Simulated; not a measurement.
# Be9O8, r2SCAN: a self-consistent calculation at fixed positions

Program: an electronic-structure code (development build), plane waves with its own PAW datasets. The cell is a slab in vacuum. It was generated, and needn't be a real material.

## Input

Lengths are in Å, energies in eV and positions fractional. Keys for the starting density, mixing and convergence are left out.

```yaml
crystal:
  lattice:
    - [8.02175171, 0.0, 0.0]
    - [-4.01087585, 6.94704076, 0.0]
    - [0.0, 0.0, 12.0]
  atoms:
    - { symbol: Be, position: [0.0, 0.0, 0.5], spin: 0.3333 }
    - { symbol: Be, position: [0.0, 0.333333333, 0.5] }
    - { symbol: Be, position: [0.0, 0.666666667, 0.5] }
    - { symbol: Be, position: [0.333333333, 0.0, 0.5] }
    - { symbol: Be, position: [0.333333333, 0.333333333, 0.5] }
    - { symbol: Be, position: [0.333333333, 0.666666667, 0.5] }
    - { symbol: Be, position: [0.666666667, 0.0, 0.5], spin: 0.3333 }
    - { symbol: Be, position: [0.666666667, 0.333333333, 0.5] }
    - { symbol: Be, position: [0.666666667, 0.666666667, 0.5], spin: 0.3333 }
    - { symbol: O, position: [0.111111111, 0.222222222, 0.5] }
    - { symbol: O, position: [0.111111111, 0.555555556, 0.5] }
    - { symbol: O, position: [0.111111111, 0.888888889, 0.5] }
    - { symbol: O, position: [0.444444444, 0.222222222, 0.5] }
    - { symbol: O, position: [0.444444444, 0.555555556, 0.5] }
    - { symbol: O, position: [0.444444444, 0.888888889, 0.5] }
    - { symbol: O, position: [0.777777778, 0.222222222, 0.5] }
    - { symbol: O, position: [0.777777778, 0.555555556, 0.5] }
kpoints:
  mp_grid: { grid: [3, 3, 1], shift: [0.0, 0.0, 0.0] }
magnetization:
  spin_polarized: true
scf:
  occupations: { method: gaussian, width: 0.0285 }
hamiltonian:
  pseudopotentials: { kind: paw }
  xc: r2scan
basis:
  ecutwfc: 500
total_charge: 1
```

## Result

- Free energy: -5407.2249 eV per cell, -318.0721 eV per atom (its zero depends on the PAW datasets)
- Energy extrapolated to zero smearing: -5407.2249 eV per cell
- Valence electrons: 65
- k-points at the start of the run: 3
- Spin: collinear
- Total spin moment of the cell: about 1.0 μB

Electrons near each atom are the smooth valence density's integral over a sphere (radii in Å: Be 1.31, O 0.95). The spheres may overlap, only waves up to 11 Å⁻¹ are summed, and the values aren't ionic charges. The spin moments are the program's own, from other spheres that don't overlap.

| Atom | Electrons | Spin moment, μB |
|---|---|---|
| Be 1 | 3.46 | 0.03 |
| Be 2 | 4.67 | 0.00 |
| Be 3 | 4.67 | 0.00 |
| Be 4 | 4.64 | 0.00 |
| Be 5 | 4.64 | 0.00 |
| Be 6 | 4.67 | 0.00 |
| Be 7 | 3.46 | 0.03 |
| Be 8 | 4.64 | 0.00 |
| Be 9 | 3.46 | 0.03 |
| O 10 | 5.94 | 0.02 |
| O 11 | 5.95 | 0.00 |
| O 12 | 5.94 | 0.02 |
| O 13 | 5.95 | 0.00 |
| O 14 | 5.94 | 0.02 |
| O 15 | 5.94 | 0.02 |
| O 16 | 5.94 | 0.02 |
| O 17 | 5.94 | 0.02 |

Long-wave Fourier components of the smooth valence density, as its integral over the cell times exp(-iG·r), in electrons:

| h k l | d, Å | Re | Im |
|---|---|---|---|
| 0 0 1 | 12.000 | -63.0 | 0.00 |
| 1 0 0 | 6.947 | -1.04 | -5.94 |
| 1 -1 0 | 6.947 | -4.62 | -3.87 |
| 0 1 0 | 6.947 | -4.62 | -3.87 |
| 1 0 1 | 6.012 | 1.02 | 5.81 |
| 1 0 -1 | 6.012 | 1.02 | 5.81 |
| 0 1 1 | 6.012 | 4.52 | 3.79 |
| 0 1 -1 | 6.012 | 4.52 | 3.79 |
| 1 -1 1 | 6.012 | 4.52 | 3.79 |
| 1 -1 -1 | 6.012 | 4.52 | 3.79 |
| 0 0 2 | 6.000 | 57.6 | 0.00 |
| 1 0 2 | 4.541 | -0.96 | -5.45 |
| 1 0 -2 | 4.541 | -0.96 | -5.45 |
| 0 1 2 | 4.541 | -4.24 | -3.55 |

This state isn't known to be the ground state.
